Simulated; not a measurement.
# BeN2H6, PBE: a self-consistent calculation at fixed positions

Program: an electronic-structure code (development build), plane waves with its own PAW datasets. The system is an isolated atom, molecule or cluster in a periodic box.

## Input

Lengths are in Å, energies in eV and positions fractional. Keys for the starting density, mixing and convergence are left out.

```yaml
crystal:
  lattice:
    - [13.820427, 0.0, 0.0]
    - [0.0, 13.820427, 0.0]
    - [0.0, 0.0, 13.820427]
  atoms:
    - { symbol: Be, position: [0.5, 0.5, 0.5] }
    - { symbol: "N", position: [0.5, 0.5, 0.625149331] }
    - { symbol: H, position: [0.5, 0.568855423, 0.651718698] }
    - { symbol: H, position: [0.440369455, 0.465572289, 0.651718698] }
    - { symbol: H, position: [0.559630545, 0.465572289, 0.651718698] }
    - { symbol: "N", position: [0.5, 0.5, 0.374850669] }
    - { symbol: H, position: [0.5, 0.568855423, 0.348281302] }
    - { symbol: H, position: [0.559630545, 0.465572289, 0.348281302] }
    - { symbol: H, position: [0.440369455, 0.465572289, 0.348281302] }
kpoints:
  mp_grid: { grid: [1, 1, 1], shift: [0.0, 0.0, 0.0] }
magnetization:
  spin_polarized: false
scf:
  occupations: { method: fermi_dirac }
  lower_state_search: "off"
hamiltonian:
  pseudopotentials: { kind: paw }
  xc: pbe
basis:
  ecutwfc: 420
```

## Result

- Free energy: -954.4810 eV per cell, -106.0534 eV per atom (its zero depends on the PAW datasets)
- Energy extrapolated to zero smearing: -954.4447 eV per cell
- Valence electrons: 18
- k-points at the start of the run: 1
- Spin: not polarised

Electrons near each atom are the smooth valence density's integral over a sphere (radii in Å: Be 1.31, N 1.02, H 0.66). The spheres may overlap, only waves up to 11 Å⁻¹ are summed, and the values aren't ionic charges.

| Atom | Electrons |
|---|---|
| Be 1 | 2.17 |
| N 2 | 5.53 |
| H 3 | 0.94 |
| H 4 | 0.94 |
| H 5 | 0.94 |
| N 6 | 5.53 |
| H 7 | 0.94 |
| H 8 | 0.94 |
| H 9 | 0.94 |

Long-wave Fourier components of the smooth valence density, as its integral over the cell times exp(-iG·r), in electrons:

| h k l | d, Å | Re | Im |
|---|---|---|---|
| 0 0 1 | 13.820 | -12.2 | 0.00 |
| 0 1 0 | 13.820 | -17.1 | -0.02 |
| 1 0 0 | 13.820 | -17.1 | 0.00 |
| 0 1 1 | 9.773 | 11.6 | 0.01 |
| 0 1 -1 | 9.773 | 11.6 | 0.01 |
| 1 0 1 | 9.773 | 11.6 | 0.00 |
| 1 0 -1 | 9.773 | 11.6 | 0.00 |
| 1 1 0 | 9.773 | 16.3 | -0.03 |
| 1 -1 0 | 9.773 | 16.3 | 0.03 |
| 1 1 1 | 7.979 | -11.1 | 0.02 |
| 1 1 -1 | 7.979 | -11.1 | 0.02 |
| 1 -1 1 | 7.979 | -11.1 | -0.02 |
| 1 -1 -1 | 7.979 | -11.1 | -0.02 |
| 0 0 2 | 6.910 | 0.02 | 0.00 |

This state isn't known to be the ground state.
